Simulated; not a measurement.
# YOs2Si2, a composed functional: a self-consistent calculation at fixed positions

Program: an electronic-structure code (development build), plane waves with its own PAW datasets. The cell is a slab in vacuum. It was generated, and needn't be a real material.

## Input

Lengths are in Å, energies in eV and positions fractional. Keys for the starting density, mixing and convergence are left out.

```yaml
crystal:
  lattice:
    - [4.038346, 0.0, 0.0]
    - [0.093068, -4.155642, 0.0]
    - [0.0, 0.0, 11.863664]
  atoms:
    - { symbol: "Y", position: [0.432453, 0.450122, 0.386264] }
    - { symbol: Os, position: [0.486736, 0.928728, 0.137056] }
    - { symbol: Os, position: [0.93874, 0.494773, 0.176679] }
    - { symbol: Si, position: [0.40205, 0.430492, 0.054937] }
    - { symbol: Si, position: [0.023524, 0.957284, 0.226273] }
kpoints:
  mp_grid: { grid: [5, 4, 1], shift: [0.0, 0.5, 0.0] }
magnetization:
  spin_polarized: false
scf:
  occupations: { method: fermi_dirac }
  lower_state_search: "off"
hamiltonian:
  pseudopotentials: { kind: paw }
  xc: { exchange: { b88: 0.5, rpbe: 0.5 }, correlation: pbesol }
basis:
  ecutwfc: 420
```

## Result

- Free energy: -27996.3677 eV per cell, -5599.2735 eV per atom (its zero depends on the PAW datasets)
- Energy extrapolated to zero smearing: -27996.2928 eV per cell
- Valence electrons: 51
- k-points at the start of the run: 10
- Spin: not polarised

Electrons near each atom are the smooth valence density's integral over a sphere (radii in Å: Y 1.40, Os 1.40, Si 1.40). The spheres may overlap, only waves up to 11 Å⁻¹ are summed, and the values aren't ionic charges.

| Atom | Electrons |
|---|---|
| Y 1 | 8.68 |
| Os 2 | 15.32 |
| Os 3 | 15.38 |
| Si 4 | 3.79 |
| Si 5 | 4.88 |

Long-wave Fourier components of the smooth valence density, as its integral over the cell times exp(-iG·r), in electrons:

| h k l | d, Å | Re | Im |
|---|---|---|---|
| 0 0 1 | 11.864 | 13.2 | -37.1 |
| 0 0 2 | 5.932 | -9.88 | -18.6 |
| 0 1 0 | 4.156 | -7.46 | 2.35 |
| 1 0 0 | 4.037 | -6.48 | -0.87 |
| 0 0 3 | 3.955 | -17.0 | -9.38 |
| 0 1 1 | 3.922 | 7.32 | 9.35 |
| 0 1 -1 | 3.922 | 2.75 | -1.50 |
| 1 0 1 | 3.822 | 1.20 | 4.03 |
| 1 0 -1 | 3.822 | 0.04 | 0.47 |
| 0 1 2 | 3.404 | 7.57 | -7.63 |
| 0 1 -2 | 3.404 | -3.74 | 4.59 |
| 1 0 2 | 3.338 | -3.05 | -5.23 |
| 1 0 -2 | 3.338 | -10.9 | -0.43 |
| 0 0 4 | 2.966 | -14.9 | 12.4 |

This state isn't known to be the ground state.
